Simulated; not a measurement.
# PY, a composed functional: a self-consistent calculation at fixed positions

Program: an electronic-structure code (development build), plane waves with its own PAW datasets. The cell is a known structure type with other elements put in, at an estimated volume, with no exact symmetry. It was generated, and needn't be a real material.

## Input

Lengths are in Å, energies in eV and positions fractional. Keys for the starting density, mixing and convergence are left out.

```yaml
crystal:
  lattice:
    - [-0.00625302, 2.88104285, 2.89444707]
    - [2.87816965, -0.00079323, 2.88898729]
    - [2.88350328, 2.8809167, -0.00612687]
  atoms:
    - { symbol: P, position: [0.939069, 0.021399, 0.91146] }
    - { symbol: "Y", position: [0.492394, 0.443054, 0.526688] }
kpoints:
  mp_grid: { grid: [5, 5, 5], shift: [0.0, 0.0, 0.0] }
magnetization:
  spin_polarized: false
scf:
  occupations: { method: fermi_dirac }
  lower_state_search: "off"
hamiltonian:
  pseudopotentials: { kind: paw }
  xc: { exchange: { pbe: 0.4, slater: 0.6 }, correlation: pbe }
basis:
  ecutwfc: 420
```

## Result

- Free energy: -4491.7024 eV per cell, -2245.8512 eV per atom (its zero depends on the PAW datasets)
- Energy extrapolated to zero smearing: -4491.7006 eV per cell
- Valence electrons: 16
- k-points at the start of the run: 63
- Spin: not polarised

Electrons near each atom are the smooth valence density's integral over a sphere (radii in Å: P 1.39, Y 1.40). The spheres may overlap, only waves up to 11 Å⁻¹ are summed, and the values aren't ionic charges.

| Atom | Electrons |
|---|---|
| P 1 | 4.61 |
| Y 2 | 8.95 |

Long-wave Fourier components of the smooth valence density, as its integral over the cell times exp(-iG·r), in electrons:

| h k l | d, Å | Re | Im |
|---|---|---|---|
| 1 0 0 | 3.338 | -3.76 | 0.58 |
| 0 0 1 | 3.338 | -3.87 | 2.22 |
| 0 1 0 | 3.329 | -3.24 | -2.38 |
| 1 1 1 | 3.328 | -4.14 | 0.28 |
| 1 1 0 | 2.895 | 6.26 | 2.39 |
| 0 1 1 | 2.884 | 6.43 | 1.64 |
| 1 0 1 | 2.881 | 5.78 | 0.77 |
| 1 0 -1 | 2.047 | 3.29 | 0.57 |
| 0 1 -1 | 2.042 | 2.79 | 1.23 |
| 2 1 1 | 2.042 | 2.91 | 1.15 |
| 1 2 1 | 2.039 | 2.74 | 1.89 |
| 1 -1 0 | 2.039 | 3.04 | -0.70 |
| 1 1 2 | 2.038 | 2.97 | 0.55 |
| 1 1 -1 | 1.746 | -1.80 | -1.18 |

This state isn't known to be the ground state.
